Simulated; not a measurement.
# Mn2P2Li2As, r2SCAN: a self-consistent calculation at fixed positions

Program: an electronic-structure code (development build), plane waves with its own PAW datasets. The cell is a crystal's, with a point defect. It was generated, and needn't be a real material.

## Input

Lengths are in Å, energies in eV and positions fractional. Keys for the starting density, mixing and convergence are left out.

```yaml
crystal:
  lattice:
    - [4.384226, 0.012551, 0.077463]
    - [0.012551, 4.403919, 0.066601]
    - [0.11165, 0.095994, 6.492874]
  atoms:
    - { symbol: Mn, position: [0.032226, 0.976238, 0.99185] }
    - { symbol: Mn, position: [0.511488, 0.474403, 0.025782] }
    - { symbol: P, position: [0.963031, 0.581611, 0.777479] }
    - { symbol: P, position: [0.474613, 0.034994, 0.19499] }
    - { symbol: Li, position: [0.989942, 0.963318, 0.484772] }
    - { symbol: Li, position: [0.535898, 0.546559, 0.532421] }
    - { symbol: As, position: [0.873992, 0.461604, 0.227966] }
kpoints:
  mp_grid: { grid: [4, 4, 3], shift: [0.0, 0.5, 0.5] }
magnetization:
  spin_polarized: false
scf:
  occupations: { method: cold, width: 0.0568 }
  lower_state_search: "off"
hamiltonian:
  pseudopotentials: { kind: paw }
  xc: r2scan
basis:
  ecutwfc: 500
```

## Result

- Free energy: -14599.4451 eV per cell, -2085.6350 eV per atom (its zero depends on the PAW datasets)
- Energy extrapolated to zero smearing: -14599.4460 eV per cell
- Valence electrons: 61
- k-points at the start of the run: 24
- Spin: not polarised

Electrons near each atom are the smooth valence density's integral over a sphere (radii in Å: Mn 1.40, P 1.39, Li 1.40, As 1.40). The spheres may overlap, only waves up to 11 Å⁻¹ are summed, and the values aren't ionic charges.

| Atom | Electrons |
|---|---|
| Mn 1 | 14.38 |
| Mn 2 | 14.83 |
| P 3 | 4.47 |
| P 4 | 4.63 |
| Li 5 | 2.60 |
| Li 6 | 2.63 |
| As 7 | 14.36 |

Long-wave Fourier components of the smooth valence density, as its integral over the cell times exp(-iG·r), in electrons:

| h k l | d, Å | Re | Im |
|---|---|---|---|
| 0 0 1 | 6.488 | 26.2 | -14.5 |
| 0 1 0 | 4.402 | -11.5 | -1.01 |
| 1 0 0 | 4.382 | 8.40 | 8.00 |
| 0 1 1 | 3.694 | -5.85 | 6.71 |
| 1 0 1 | 3.691 | 7.61 | -2.22 |
| 0 1 -1 | 3.594 | 3.89 | -9.72 |
| 1 0 -1 | 3.574 | -6.67 | 0.25 |
| 0 0 2 | 3.244 | 10.9 | -6.25 |
| 1 1 0 | 3.114 | 15.5 | -8.25 |
| 1 -1 0 | 3.098 | 12.0 | -13.9 |
| 1 1 1 | 2.858 | 7.08 | 3.58 |
| 1 -1 1 | 2.800 | 8.93 | 0.69 |
| 1 -1 -1 | 2.792 | 18.4 | -14.0 |
| 1 1 -1 | 2.758 | 23.1 | -4.05 |

This state isn't known to be the ground state.
